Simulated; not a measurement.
# Bi2P2O8, r2SCAN: a self-consistent calculation at fixed positions

Program: an electronic-structure code (development build), plane waves with its own PAW datasets. The cell is strained, with displaced atoms. It was generated, and needn't be a real material.

## Input

Lengths are in Å, energies in eV and positions fractional. Keys for the starting density, mixing and convergence are left out.

```yaml
crystal:
  lattice:
    - [4.805147, -0.001424, -0.006596]
    - [-0.002061, 6.932135, 0.00344]
    - [-0.514571, 0.002426, 4.594477]
  atoms:
    - { symbol: Bi, position: [0.140978, 0.247454, 0.171265] }
    - { symbol: Bi, position: [0.857804, 0.753081, 0.832714] }
    - { symbol: P, position: [0.37901, 0.75404, 0.301689] }
    - { symbol: P, position: [0.625154, 0.246359, 0.689598] }
    - { symbol: O, position: [0.67585, 0.753299, 0.23036] }
    - { symbol: O, position: [0.31727, 0.254521, 0.766951] }
    - { symbol: O, position: [0.601985, 0.256129, 0.360709] }
    - { symbol: O, position: [0.396116, 0.747662, 0.631721] }
    - { symbol: O, position: [0.205263, 0.58063, 0.180355] }
    - { symbol: O, position: [0.797744, 0.075014, 0.820568] }
    - { symbol: O, position: [0.799531, 0.425687, 0.828033] }
    - { symbol: O, position: [0.212269, 0.91811, 0.176768] }
kpoints:
  mp_grid: { grid: [4, 3, 4], shift: [0.5, 0.0, 0.0] }
magnetization:
  spin_polarized: false
scf:
  occupations: { method: fermi_dirac }
  lower_state_search: "off"
hamiltonian:
  pseudopotentials: { kind: paw }
  xc: r2scan
basis:
  ecutwfc: 500
```

## Result

- Free energy: -30892.8419 eV per cell, -2574.4035 eV per atom (its zero depends on the PAW datasets)
- Energy extrapolated to zero smearing: -30892.8419 eV per cell
- Valence electrons: 88
- k-points at the start of the run: 24
- Spin: not polarised

Electrons near each atom are the smooth valence density's integral over a sphere (radii in Å: Bi 1.40, P 1.39, O 0.95). The spheres may overlap, only waves up to 11 Å⁻¹ are summed, and the values aren't ionic charges.

| Atom | Electrons |
|---|---|
| Bi 1 | 12.61 |
| Bi 2 | 12.65 |
| P 3 | 10.53 |
| P 4 | 9.56 |
| O 5 | 6.01 |
| O 6 | 5.93 |
| O 7 | 5.95 |
| O 8 | 5.95 |
| O 9 | 5.96 |
| O 10 | 5.97 |
| O 11 | 5.90 |
| O 12 | 6.04 |

Long-wave Fourier components of the smooth valence density, as its integral over the cell times exp(-iG·r), in electrons:

| h k l | d, Å | Re | Im |
|---|---|---|---|
| 0 1 0 | 6.932 | 0.20 | 0.47 |
| 1 0 0 | 4.775 | 2.34 | -0.23 |
| 0 0 1 | 4.594 | 12.1 | -0.43 |
| 1 -1 0 | 3.933 | 5.67 | 0.55 |
| 1 1 0 | 3.931 | -5.44 | -0.25 |
| 0 1 1 | 3.831 | -1.30 | 0.31 |
| 0 1 -1 | 3.828 | 1.66 | 0.30 |
| 1 0 -1 | 3.514 | 32.1 | -0.27 |
| 0 2 0 | 3.466 | -30.3 | 0.80 |
| 1 0 1 | 3.138 | -4.18 | 0.99 |
| 1 -1 -1 | 3.136 | 0.67 | -0.91 |
| 1 1 -1 | 3.133 | -0.02 | 0.15 |
| 1 1 1 | 2.859 | -14.1 | -0.41 |
| 1 -1 1 | 2.859 | 12.9 | 0.44 |

This state isn't known to be the ground state.
